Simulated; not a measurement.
# Na6Al2P4, r2SCAN: a self-consistent calculation at fixed positions

Program: an electronic-structure code (development build), plane waves with its own PAW datasets. The cell is a crystal's, with a point defect. It was generated, and needn't be a real material.

## Input

Lengths are in Å, energies in eV and positions fractional. Keys for the starting density, mixing and convergence are left out.

```yaml
crystal:
  lattice:
    - [-0.162384, -0.065924, 6.036399]
    - [6.699009, -0.188614, -0.180981]
    - [3.246984, 6.656999, -3.180255]
  atoms:
    - { symbol: Na, position: [0.222549, 0.514684, 0.026003] }
    - { symbol: Na, position: [0.769646, 0.531216, 0.986225] }
    - { symbol: Al, position: [0.252742, 0.930079, 0.025817] }
    - { symbol: Na, position: [0.744698, 0.048871, 0.937503] }
    - { symbol: P, position: [0.127956, 0.088303, 0.23922] }
    - { symbol: P, position: [0.938494, 0.953005, 0.799457] }
    - { symbol: P, position: [0.409708, 0.287691, 0.822845] }
    - { symbol: P, position: [0.601802, 0.715333, 0.17949] }
    - { symbol: Na, position: [0.301014, 0.012706, 0.642378] }
    - { symbol: Al, position: [0.688457, 0.960319, 0.371747] }
    - { symbol: Na, position: [0.148764, 0.618479, 0.344616] }
    - { symbol: Na, position: [0.846207, 0.364161, 0.626637] }
kpoints:
  mp_grid: { grid: [4, 3, 3], shift: [0.0, 0.5, 0.0] }
magnetization:
  spin_polarized: false
scf:
  occupations: { method: gaussian, width: 0.1951 }
  lower_state_search: "off"
hamiltonian:
  pseudopotentials: { kind: paw }
  xc: r2scan
basis:
  ecutwfc: 500
```

## Result

- Free energy: -13048.6585 eV per cell, -1087.3882 eV per atom (its zero depends on the PAW datasets)
- Energy extrapolated to zero smearing: -13048.6327 eV per cell
- Valence electrons: 80
- k-points at the start of the run: 19
- Spin: not polarised

Electrons near each atom are the smooth valence density's integral over a sphere (radii in Å: Na 1.40, Al 1.40, P 1.39). The spheres may overlap, only waves up to 11 Å⁻¹ are summed, and the values aren't ionic charges.

| Atom | Electrons |
|---|---|
| Na 1 | 8.38 |
| Na 2 | 8.32 |
| Al 3 | 2.74 |
| Na 4 | 8.99 |
| P 5 | 4.27 |
| P 6 | 4.83 |
| P 7 | 4.40 |
| P 8 | 4.62 |
| Na 9 | 8.34 |
| Al 10 | 1.58 |
| Na 11 | 8.24 |
| Na 12 | 8.31 |

Long-wave Fourier components of the smooth valence density, as the integral over the cell of the density times exp(-iG·r), in electrons:

| h k l | d, Å | Re | Im |
|---|---|---|---|
| 0 0 1 | 6.709 | 14.5 | 6.10 |
| 0 1 0 | 6.122 | -2.21 | -1.13 |
| 0 1 1 | 5.853 | 9.01 | 11.8 |
| 1 0 -1 | 5.549 | 5.11 | 10.4 |
| 1 0 0 | 5.451 | 7.90 | -0.75 |
| 1 -1 -1 | 4.604 | -0.60 | 9.68 |
| 1 1 0 | 4.359 | -0.42 | -0.16 |
| 1 -1 0 | 3.833 | -10.5 | -0.46 |
| 0 1 -1 | 3.818 | -17.5 | -7.38 |
| 1 -1 -2 | 3.760 | 0.91 | 2.37 |
| 1 1 -1 | 3.749 | -6.88 | 9.75 |
| 1 0 -2 | 3.634 | 3.19 | 6.43 |
| 0 1 2 | 3.624 | -16.7 | 0.45 |
| 1 1 1 | 3.568 | 6.46 | 11.7 |

This state isn't known to be the ground state.
